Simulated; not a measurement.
# AgTe3, a composed functional: a self-consistent calculation at fixed positions

Program: an electronic-structure code (development build), plane waves with its own PAW datasets. The cell matches entry 1509559 of the Crystallography Open Database, at 1.036 times its volume per atom.

## Input

Lengths are in Å, energies in eV and positions fractional. Keys for the starting density, mixing and convergence are left out.

```yaml
crystal:
  lattice:
    - [4.373801, 2.525218, 1.778186]
    - [-4.373801, 2.525218, 1.778186]
    - [0.0, -5.050427, 1.778186]
  atoms:
    - { symbol: Ag, position: [0.0, 0.0, 0.0] }
    - { symbol: Te, position: [0.5085, 0.0069, 0.5085] }
    - { symbol: Te, position: [0.5085, 0.5085, 0.0069] }
    - { symbol: Te, position: [0.0069, 0.5085, 0.5085] }
kpoints:
  mp_grid: { grid: [3, 3, 3], shift: [0, 0, 0] }
magnetization:
  spin_polarized: false
scf:
  occupations: { method: fermi_dirac }
hamiltonian:
  pseudopotentials: { kind: paw }
  xc:
    exchange: pbe
    correlation: pbe
    exx: { coeff: 0.147, omega: 0.285 }
basis:
  ecutwfc: 420
```

## Result

The hybrid ran on the mesh above. Its free energy and density were then corrected to a 4×4×4 mesh, by adding the change that a PBE run showed between the two meshes.

- Free energy: -28540.3790 eV per cell, -7135.0948 eV per atom (its zero depends on the PAW datasets)
- Valence electrons: 67
- k-points at the start of the run: 6
- Spin: not polarised

Electrons near each atom are the smooth valence density's integral over a sphere (radii in Å: Ag 1.40, Te 1.40). The spheres may overlap, only waves up to 11 Å⁻¹ are summed, and the values aren't ionic charges.

| Atom | Electrons |
|---|---|
| Ag 1 | 17.88 |
| Te 2 | 13.98 |
| Te 3 | 13.98 |
| Te 4 | 13.98 |

Long-wave Fourier components of the smooth valence density, as the integral over the cell of the density times exp(-iG·r), in electrons:

| h k l | d, Å | Re | Im |
|---|---|---|---|
| 0 1 -1 | 4.374 | 3.42 | 0.00 |
| 1 0 -1 | 4.374 | 3.42 | 0.00 |
| 1 -1 0 | 4.374 | 3.42 | 0.00 |
| 0 1 0 | 4.362 | 3.44 | 0.77 |
| 1 0 0 | 4.362 | 3.44 | 0.77 |
| 0 0 1 | 4.362 | 3.44 | 0.77 |
| 1 1 -1 | 3.088 | 41.6 | -1.43 |
| 1 -1 1 | 3.088 | 41.6 | -1.43 |
| 1 -1 -1 | 3.088 | 41.6 | 1.43 |
| 1 1 -2 | 2.525 | 2.99 | -0.32 |
| 1 -2 1 | 2.525 | 2.99 | -0.32 |
| 2 -1 -1 | 2.525 | 2.99 | 0.32 |
| 0 2 -1 | 2.523 | 2.99 | 0.19 |
| 1 -2 0 | 2.523 | 2.99 | -0.19 |

This state isn't known to be the ground state.
